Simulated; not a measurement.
# TaC, r2SCAN +U: a self-consistent calculation at fixed positions

Program: an electronic-structure code (development build), plane waves with its own PAW datasets. The cell is a known structure type with other elements put in, at an estimated volume. It was generated, and needn't be a real material.

## Input

Lengths are in Å, energies in eV and positions fractional. Keys for the starting density, mixing and convergence are left out.

```yaml
crystal:
  lattice:
    - [0.0, 2.246481, 2.246481]
    - [2.246481, 0.0, 2.246481]
    - [2.246481, 2.246481, 0.0]
  atoms:
    - { symbol: Ta, position: [0.0, 0.0, 0.0] }
    - { symbol: C, position: [0.5, 0.5, 0.5] }
kpoints:
  mp_grid: { grid: [7, 7, 7], shift: [0.0, 0.0, 0.0] }
magnetization:
  spin_polarized: false
scf:
  occupations: { method: gaussian, width: 0.0299 }
  lower_state_search: "off"
hamiltonian:
  pseudopotentials: { kind: paw }
  xc: r2scan
  hubbard:
    projectors: all-electron-ortho-atomic
    sites: [{ species: Ta, l: d, u_eff: 2.34 }]
basis:
  ecutwfc: 500
```

## Result

- Free energy: -10194.6381 eV per cell, -5097.3190 eV per atom (its zero depends on the PAW datasets)
- Energy extrapolated to zero smearing: -10194.6375 eV per cell
- Valence electrons: 17
- k-points at the start of the run: 20
- Spin: not polarised

Electrons near each atom are the smooth valence density's integral over a sphere (radii in Å: Ta 1.40, C 1.06). The spheres may overlap, only waves up to 11 Å⁻¹ are summed, and the values aren't ionic charges.

| Atom | Electrons |
|---|---|
| Ta 1 | 11.47 |
| C 2 | 4.09 |

Eigenvalues of the Hubbard occupation matrices (for one spin):

- Ta 1 5d: 0.35 0.35 0.35 0.39 0.39

Long-wave Fourier components of the smooth valence density, as its integral over the cell times exp(-iG·r), in electrons:

| h k l | d, Å | Re | Im |
|---|---|---|---|
| 0 0 1 | 2.594 | 3.35 | 0.00 |
| 0 1 0 | 2.594 | 3.35 | 0.00 |
| 1 0 0 | 2.594 | 3.35 | 0.00 |
| 1 1 1 | 2.594 | 3.35 | 0.00 |
| 0 1 1 | 2.247 | 5.91 | 0.00 |
| 1 0 1 | 2.247 | 5.91 | 0.00 |
| 1 1 0 | 2.247 | 5.91 | 0.00 |
| 1 2 1 | 1.589 | 2.47 | 0.00 |
| 2 1 1 | 1.589 | 2.47 | 0.00 |
| 0 1 -1 | 1.589 | 2.47 | 0.00 |
| 1 0 -1 | 1.589 | 2.47 | 0.00 |
| 1 1 2 | 1.589 | 2.47 | 0.00 |
| 1 -1 0 | 1.589 | 2.47 | 0.00 |
| 0 1 2 | 1.355 | 0.81 | 0.00 |

This state isn't known to be the ground state.
